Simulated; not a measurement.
# Ca4As2, PBE: a self-consistent calculation at fixed positions

Program: an electronic-structure code (development build), plane waves with its own PAW datasets. The cell is a slab in vacuum. It was generated, and needn't be a real material.

## Input

Lengths are in Å, energies in eV and positions fractional. Keys for the starting density, mixing and convergence are left out.

```yaml
crystal:
  lattice:
    - [4.73416, 0.0, 0.0]
    - [0.024725, -4.681163, 0.0]
    - [0.0, 0.0, 23.33859423]
  atoms:
    - { symbol: Ca, position: [0.599788, 0.134283, 0.6357964] }
    - { symbol: Ca, position: [0.947652, 0.613644, 0.60819274] }
    - { symbol: Ca, position: [0.414273, 0.622036, 0.40753575] }
    - { symbol: Ca, position: [0.949709, 0.070539, 0.49133284] }
    - { symbol: As, position: [0.47501, 0.649756, 0.51697891] }
    - { symbol: As, position: [0.864594, 0.076354, 0.3642036] }
kpoints:
  mp_grid: { grid: [4, 4, 1], shift: [0.0, 0.0, 0.0] }
magnetization:
  spin_polarized: false
scf:
  occupations: { method: gaussian, width: 0.0512 }
  lower_state_search: "off"
hamiltonian:
  pseudopotentials: { kind: paw }
  xc: pbe
efield:
  axis: 3
  dipole_correction: true
basis:
  ecutwfc: 420
```

## Result

- Free energy: -16980.2031 eV per cell, -2830.0339 eV per atom (its zero depends on the PAW datasets)
- Energy extrapolated to zero smearing: -16980.1988 eV per cell
- Valence electrons: 70
- k-points at the start of the run: 10
- Spin: not polarised

Electrons near each atom are the smooth valence density's integral over a sphere (radii in Å: Ca 1.40, As 1.40). The spheres may overlap, only waves up to 11 Å⁻¹ are summed, and the values aren't ionic charges.

| Atom | Electrons |
|---|---|
| Ca 1 | 8.41 |
| Ca 2 | 8.48 |
| Ca 3 | 8.42 |
| Ca 4 | 8.40 |
| As 5 | 14.05 |
| As 6 | 13.73 |

Long-wave Fourier components of the smooth valence density, as its integral over the cell times exp(-iG·r), in electrons:

| h k l | d, Å | Re | Im |
|---|---|---|---|
| 0 0 1 | 23.339 | -56.8 | -2.00 |
| 0 0 2 | 11.669 | 26.1 | 2.42 |
| 0 0 3 | 7.779 | 2.47 | -0.58 |
| 0 0 4 | 5.835 | -13.6 | -2.62 |
| 1 0 0 | 4.734 | -2.38 | 12.8 |
| 0 1 0 | 4.681 | 4.53 | 5.70 |
| 0 0 5 | 4.668 | 5.22 | 5.26 |
| 1 0 1 | 4.640 | 4.38 | -12.7 |
| 1 0 -1 | 4.640 | 2.97 | -3.58 |
| 0 1 1 | 4.590 | -2.90 | -14.0 |
| 0 1 -1 | 4.590 | 0.61 | -1.05 |
| 1 0 2 | 4.387 | -6.64 | 2.41 |
| 1 0 -2 | 4.387 | -6.46 | -7.18 |
| 0 1 2 | 4.345 | -3.09 | 20.0 |

This state isn't known to be the ground state.
